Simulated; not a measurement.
# H4Pd4, a composed functional: a self-consistent calculation at fixed positions

Program: an electronic-structure code (development build), plane waves with its own PAW datasets. The cell is strained, with displaced atoms. It was generated, and needn't be a real material.

## Input

Lengths are in Å, energies in eV and positions fractional. Keys for the starting density, mixing and convergence are left out.

```yaml
crystal:
  lattice:
    - [-0.106499, -0.095982, 3.929041]
    - [4.058091, -0.107881, -0.106499]
    - [1.867915, 3.846878, 1.815289]
  atoms:
    - { symbol: H, position: [0.913833, 0.073695, 0.081357] }
    - { symbol: H, position: [0.470058, 0.538505, 0.958187] }
    - { symbol: H, position: [0.752876, 0.280987, 0.497911] }
    - { symbol: H, position: [0.270832, 0.746285, 0.475555] }
    - { symbol: Pd, position: [0.235721, 0.317976, 0.525031] }
    - { symbol: Pd, position: [0.765021, 0.765288, 0.442905] }
    - { symbol: Pd, position: [0.507013, 0.967779, 0.97697] }
    - { symbol: Pd, position: [0.931631, 0.463108, 0.033538] }
kpoints:
  mp_grid: { grid: [3, 3, 3], shift: [0, 0, 0] }
magnetization:
  spin_polarized: false
scf:
  occupations: { method: fermi_dirac }
hamiltonian:
  pseudopotentials: { kind: paw }
  xc:
    exchange: hjs_pbesol
    correlation: pbesol
    exx: { coeff: 0.312, omega: 0.267 }
basis:
  ecutwfc: 420
```

## Result

The hybrid ran on the mesh above. Its free energy and density were then corrected to a 5×5×5 mesh, by adding the change that a PBEsol run showed between the two meshes.

- Free energy: -27791.3619 eV per cell, -3473.9202 eV per atom (its zero depends on the PAW datasets)
- Valence electrons: 76
- k-points at the start of the run: 14
- Spin: not polarised

Electrons near each atom are the smooth valence density's integral over a sphere (radii in Å: H 0.66, Pd 1.40). The spheres may overlap, only waves up to 11 Å⁻¹ are summed, and the values aren't ionic charges.

| Atom | Electrons |
|---|---|
| H 1 | 0.87 |
| H 2 | 0.62 |
| H 3 | 0.66 |
| H 4 | 0.67 |
| Pd 5 | 17.78 |
| Pd 6 | 17.95 |
| Pd 7 | 17.72 |
| Pd 8 | 17.92 |

Long-wave Fourier components of the smooth valence density, as the integral over the cell of the density times exp(-iG·r), in electrons:

| h k l | d, Å | Re | Im |
|---|---|---|---|
| 0 0 1 | 3.941 | 0.51 | -3.92 |
| 0 1 0 | 3.686 | -4.38 | 0.61 |
| 1 0 0 | 3.584 | 1.09 | 6.31 |
| 0 1 1 | 3.522 | 9.82 | 1.86 |
| 1 0 1 | 3.442 | 4.07 | 1.66 |
| 1 -1 0 | 2.898 | -1.24 | 7.04 |
| 1 1 1 | 2.742 | 0.09 | -11.4 |
| 1 -1 1 | 2.337 | -33.7 | -4.79 |
| 1 1 0 | 2.332 | -31.9 | -2.44 |
| 1 -1 -1 | 2.332 | -31.1 | -2.13 |
| 0 1 -1 | 2.262 | -0.51 | -2.48 |
| 1 0 -1 | 2.236 | -7.61 | 7.88 |
| 1 1 2 | 2.177 | -28.1 | -4.95 |
| 0 1 2 | 2.150 | -11.8 | 5.50 |

This state isn't known to be the ground state.
